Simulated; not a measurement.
# SbAs6Na, r2SCAN: a self-consistent calculation at fixed positions

Program: an electronic-structure code (development build), plane waves with its own PAW datasets. The cell is a known structure type with other elements put in, at an estimated volume. It was generated, and needn't be a real material.

## Input

Lengths are in Å, energies in eV and positions fractional. Keys for the starting density, mixing and convergence are left out.

```yaml
crystal:
  lattice:
    - [0.0, 4.674296, 4.674296]
    - [4.674296, 0.0, 4.674296]
    - [4.674296, 4.674296, 0.0]
  atoms:
    - { symbol: Sb, position: [0.0, 0.0, 0.0] }
    - { symbol: As, position: [0.783, 0.217, 0.217] }
    - { symbol: As, position: [0.217, 0.783, 0.217] }
    - { symbol: As, position: [0.217, 0.783, 0.783] }
    - { symbol: As, position: [0.783, 0.217, 0.783] }
    - { symbol: As, position: [0.217, 0.217, 0.783] }
    - { symbol: As, position: [0.783, 0.783, 0.217] }
    - { symbol: Na, position: [0.5, 0.5, 0.5] }
kpoints:
  mp_grid: { grid: [4, 4, 4], shift: [0.0, 0.0, 0.0] }
magnetization:
  spin_polarized: false
scf:
  occupations: { method: gaussian, width: 0.1762 }
  lower_state_search: "off"
hamiltonian:
  pseudopotentials: { kind: paw }
  xc: r2scan
basis:
  ecutwfc: 500
```

## Result

- Free energy: -37145.7318 eV per cell, -4643.2165 eV per atom (its zero depends on the PAW datasets)
- Energy extrapolated to zero smearing: -37145.6975 eV per cell
- Valence electrons: 114
- k-points at the start of the run: 8
- Spin: not polarised

Electrons near each atom are the smooth valence density's integral over a sphere (radii in Å: Sb 1.40, As 1.40, Na 1.40). The spheres may overlap, only waves up to 11 Å⁻¹ are summed, and the values aren't ionic charges.

| Atom | Electrons |
|---|---|
| Sb 1 | 16.27 |
| As 2 | 14.51 |
| As 3 | 14.51 |
| As 4 | 14.51 |
| As 5 | 14.51 |
| As 6 | 14.51 |
| As 7 | 14.51 |
| Na 8 | 8.61 |

Long-wave Fourier components of the smooth valence density, as its integral over the cell times exp(-iG·r), in electrons:

| h k l | d, Å | Re | Im |
|---|---|---|---|
| 0 0 1 | 5.397 | 20.5 | 0.00 |
| 0 1 0 | 5.397 | 20.5 | 0.00 |
| 1 0 0 | 5.397 | 20.5 | 0.00 |
| 1 1 1 | 5.397 | 20.5 | 0.00 |
| 0 1 1 | 4.674 | 46.1 | 0.00 |
| 1 0 1 | 4.674 | 46.1 | 0.00 |
| 1 1 0 | 4.674 | 46.1 | 0.00 |
| 0 1 -1 | 3.305 | -1.26 | 0.00 |
| 1 0 -1 | 3.305 | -1.26 | 0.00 |
| 1 1 2 | 3.305 | -1.26 | 0.00 |
| 1 2 1 | 3.305 | -1.26 | 0.00 |
| 1 -1 0 | 3.305 | -1.26 | 0.00 |
| 2 1 1 | 3.305 | -1.26 | 0.00 |
| 0 1 2 | 2.819 | -1.32 | 0.00 |

This state isn't known to be the ground state.
